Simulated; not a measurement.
# O7Cl2Cd2Bi2PbZr, a composed functional: a self-consistent calculation at fixed positions

Program: an electronic-structure code (development build), plane waves with its own PAW datasets. The cell is a stack of two films. It was generated, and needn't be a real material.

## Input

Lengths are in Å, energies in eV and positions fractional. Keys for the starting density, mixing and convergence are left out.

```yaml
crystal:
  lattice:
    - [4.295985, -0.048173, -0.158969]
    - [-0.059545, 5.005131, 0.177099]
    - [-0.491378, 0.442876, 13.670335]
  atoms:
    - { symbol: O, position: [0.510998, 0.604995, 0.256329] }
    - { symbol: O, position: [0.029098, 0.519244, 0.425466] }
    - { symbol: O, position: [0.529903, 0.535258, 0.622546] }
    - { symbol: O, position: [0.998098, 0.639699, 0.084741] }
    - { symbol: Cl, position: [0.999745, 0.153102, 0.214312] }
    - { symbol: Cl, position: [0.50553, 0.985551, 0.468415] }
    - { symbol: Cd, position: [0.011355, 0.747477, 0.275806] }
    - { symbol: Cd, position: [0.489529, 0.395522, 0.391812] }
    - { symbol: Bi, position: [0.524496, 0.463683, 0.071842] }
    - { symbol: Bi, position: [0.068802, 0.677948, 0.609427] }
    - { symbol: Pb, position: [0.02302, 0.014623, 0.925899] }
    - { symbol: O, position: [0.461258, 0.458632, 0.931647] }
    - { symbol: O, position: [0.506619, 0.96238, 0.786552] }
    - { symbol: O, position: [0.063848, 0.470458, 0.797408] }
    - { symbol: Zr, position: [0.49083, 0.527275, 0.784554] }
kpoints:
  mp_grid: { grid: [4, 4, 2], shift: [0.0, 0.0, 0.5] }
magnetization:
  spin_polarized: false
scf:
  occupations: { method: fermi_dirac }
  lower_state_search: "off"
hamiltonian:
  pseudopotentials: { kind: paw }
  xc: { exchange: r2scan, correlation: pbesol }
basis:
  ecutwfc: 500
```

## Result

- Free energy: -63704.9453 eV per cell, -4246.9964 eV per atom (its zero depends on the PAW datasets)
- Energy extrapolated to zero smearing: -63704.9218 eV per cell
- Valence electrons: 152
- k-points at the start of the run: 16
- Spin: not polarised

Electrons near each atom are the smooth valence density's integral over a sphere (radii in Å: O 0.95, Cl 1.28, Cd 1.40, Bi 1.40, Pb 1.40, Zr 1.40). The spheres may overlap, only waves up to 11 Å⁻¹ are summed, and the values aren't ionic charges.

| Atom | Electrons |
|---|---|
| O 1 | 5.62 |
| O 2 | 5.55 |
| O 3 | 5.69 |
| O 4 | 5.57 |
| Cl 5 | 6.41 |
| Cl 6 | 6.33 |
| Cd 7 | 18.88 |
| Cd 8 | 18.90 |
| Bi 9 | 12.84 |
| Bi 10 | 12.54 |
| Pb 11 | 11.66 |
| O 12 | 5.85 |
| O 13 | 5.54 |
| O 14 | 5.76 |
| Zr 15 | 10.32 |

Long-wave Fourier components of the smooth valence density, as its integral over the cell times exp(-iG·r), in electrons:

| h k l | d, Å | Re | Im |
|---|---|---|---|
| 0 0 1 | 13.619 | -3.46 | -13.2 |
| 0 0 2 | 6.810 | -10.5 | 19.0 |
| 0 1 0 | 4.996 | -43.2 | 19.1 |
| 0 1 1 | 4.795 | 10.5 | -0.57 |
| 0 1 -1 | 4.593 | 4.94 | -11.1 |
| 0 0 3 | 4.540 | 8.42 | -0.42 |
| 1 0 0 | 4.287 | -4.79 | -9.36 |
| 1 0 -1 | 4.176 | 1.53 | 11.2 |
| 0 1 2 | 4.162 | 15.5 | -12.7 |
| 1 0 1 | 4.008 | 9.99 | -6.01 |
| 0 1 -2 | 3.906 | -13.8 | -19.7 |
| 1 0 -2 | 3.751 | -13.7 | 10.4 |
| 1 0 2 | 3.516 | -6.40 | -8.93 |
| 0 1 3 | 3.477 | -35.4 | 31.4 |

This state isn't known to be the ground state.
